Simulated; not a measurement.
# OC3H6Cl2, a composed functional: a self-consistent calculation at fixed positions

Program: an electronic-structure code (development build), plane waves with its own PAW datasets. The system is an isolated atom, molecule or cluster in a periodic box.

## Input

Lengths are in Å, energies in eV and positions fractional. Keys for the starting density, mixing and convergence are left out.

```yaml
crystal:
  lattice:
    - [11.316081, 0.0, 0.0]
    - [0.0, 11.024671, 0.0]
    - [0.0, 0.0, 12.009375]
  atoms:
    - { symbol: O, position: [0.64908897, 0.534128909, 0.462040583] }
    - { symbol: C, position: [0.55655857, 0.439810517, 0.451169506] }
    - { symbol: C, position: [0.435788777, 0.502833911, 0.460532624] }
    - { symbol: C, position: [0.417692318, 0.571187816, 0.573283311] }
    - { symbol: H, position: [0.629869693, 0.584615745, 0.40309003] }
    - { symbol: Cl, position: [0.567271522, 0.360186497, 0.330653166] }
    - { symbol: H, position: [0.562426573, 0.374274686, 0.523213411] }
    - { symbol: H, position: [0.362441619, 0.448696833, 0.43917468] }
    - { symbol: H, position: [0.432135523, 0.580038104, 0.390912205] }
    - { symbol: H, position: [0.35091103, 0.639813503, 0.55940118] }
    - { symbol: H, position: [0.496199012, 0.613447497, 0.587034395] }
    - { symbol: Cl, position: [0.389142591, 0.456800382, 0.669346834] }
kpoints:
  mp_grid: { grid: [1, 1, 1], shift: [0.0, 0.0, 0.0] }
magnetization:
  spin_polarized: false
scf:
  occupations: { method: fixed }
  lower_state_search: "off"
hamiltonian:
  pseudopotentials: { kind: paw }
  xc: { exchange: r2scan, correlation: pbe }
basis:
  ecutwfc: 500
```

## Result

- Free energy: -3588.2701 eV per cell, -299.0225 eV per atom (its zero depends on the PAW datasets)
- Valence electrons: 38
- k-points at the start of the run: 1
- Spin: not polarised

Electrons near each atom are the smooth valence density's integral over a sphere (radii in Å: O 0.95, C 1.06, H 0.66, Cl 1.28). The spheres may overlap, only waves up to 11 Å⁻¹ are summed, and the values aren't ionic charges.

| Atom | Electrons |
|---|---|
| O 1 | 5.98 |
| C 2 | 4.60 |
| C 3 | 4.58 |
| C 4 | 4.62 |
| H 5 | 1.18 |
| Cl 6 | 6.49 |
| H 7 | 0.85 |
| H 8 | 0.93 |
| H 9 | 0.78 |
| H 10 | 0.89 |
| H 11 | 0.99 |
| Cl 12 | 6.43 |

Long-wave Fourier components of the smooth valence density, as its integral over the cell times exp(-iG·r), in electrons:

| h k l | d, Å | Re | Im |
|---|---|---|---|
| 0 0 1 | 12.009 | -28.2 | -2.24 |
| 1 0 0 | 11.316 | -29.6 | 0.32 |
| 0 1 0 | 11.025 | -31.9 | -4.15 |
| 1 0 1 | 8.236 | 29.7 | 1.04 |
| 1 0 -1 | 8.236 | 13.9 | -3.63 |
| 0 1 1 | 8.121 | 20.4 | 1.41 |
| 0 1 -1 | 8.121 | 27.9 | 0.39 |
| 1 1 0 | 7.897 | 26.3 | 4.23 |
| 1 -1 0 | 7.897 | 23.0 | -3.70 |
| 1 1 1 | 6.598 | -22.5 | -2.81 |
| 1 1 -1 | 6.598 | -16.6 | 2.41 |
| 1 -1 1 | 6.598 | -27.5 | 3.34 |
| 1 -1 -1 | 6.598 | -7.60 | 1.23 |
| 0 0 2 | 6.005 | 9.63 | 4.02 |

This state isn't known to be the ground state.
